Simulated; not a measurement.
# SiFe2V, r2SCAN: a self-consistent calculation at fixed positions

Program: an electronic-structure code (development build), plane waves with its own PAW datasets. The cell is a slab in vacuum. It was generated, and needn't be a real material.

## Input

Lengths are in Å, energies in eV and positions fractional. Keys for the starting density, mixing and convergence are left out.

```yaml
crystal:
  lattice:
    - [3.987842, 0.0, 0.0]
    - [1.960248, -3.448072, 0.0]
    - [0.0, 0.0, 19.28442632]
  atoms:
    - { symbol: Si, position: [0.648695, 0.595538, 0.47383256] }
    - { symbol: Fe, position: [0.282891, 0.341751, 0.44077018] }
    - { symbol: Fe, position: [0.938506, 0.000864, 0.51554967] }
    - { symbol: V, position: [0.310001, 0.299889, 0.55922982] }
kpoints:
  mp_grid: { grid: [5, 5, 1], shift: [0.0, 0.5, 0.0] }
magnetization:
  spin_polarized: false
scf:
  occupations: { method: fermi_dirac, width: 0.074 }
  lower_state_search: "off"
hamiltonian:
  pseudopotentials: { kind: paw }
  xc: r2scan
efield:
  axis: 3
  dipole_correction: true
basis:
  ecutwfc: 500
```

## Result

- Free energy: -12523.2080 eV per cell, -3130.8020 eV per atom (its zero depends on the PAW datasets)
- Energy extrapolated to zero smearing: -12523.1584 eV per cell
- Valence electrons: 49
- k-points at the start of the run: 13
- Spin: not polarised

Electrons near each atom are the smooth valence density's integral over a sphere (radii in Å: Si 1.40, Fe 1.40, V 1.40). The spheres may overlap, only waves up to 11 Å⁻¹ are summed, and the values aren't ionic charges.

| Atom | Electrons |
|---|---|
| Si 1 | 3.78 |
| Fe 2 | 15.83 |
| Fe 3 | 16.09 |
| V 4 | 12.13 |

Long-wave Fourier components of the smooth valence density, as its integral over the cell times exp(-iG·r), in electrons:

| h k l | d, Å | Re | Im |
|---|---|---|---|
| 0 0 1 | 19.284 | -46.3 | -0.19 |
| 0 0 2 | 9.642 | 39.0 | 0.24 |
| 0 0 3 | 6.428 | -28.5 | 0.00 |
| 0 0 4 | 4.821 | 17.1 | -0.64 |
| 0 0 5 | 3.857 | -6.45 | 1.69 |
| 1 0 0 | 3.467 | 4.81 | -14.4 |
| 0 1 0 | 3.448 | 1.71 | -18.1 |
| 1 1 0 | 3.438 | -3.92 | 17.4 |
| 1 0 1 | 3.412 | -6.72 | 14.0 |
| 1 0 -1 | 3.412 | -3.52 | 12.0 |
| 0 1 1 | 3.394 | -2.79 | 19.6 |
| 0 1 -1 | 3.394 | -1.78 | 13.9 |
| 1 1 1 | 3.384 | 3.32 | -14.6 |
| 1 1 -1 | 3.384 | 2.57 | -18.2 |

This state isn't known to be the ground state.
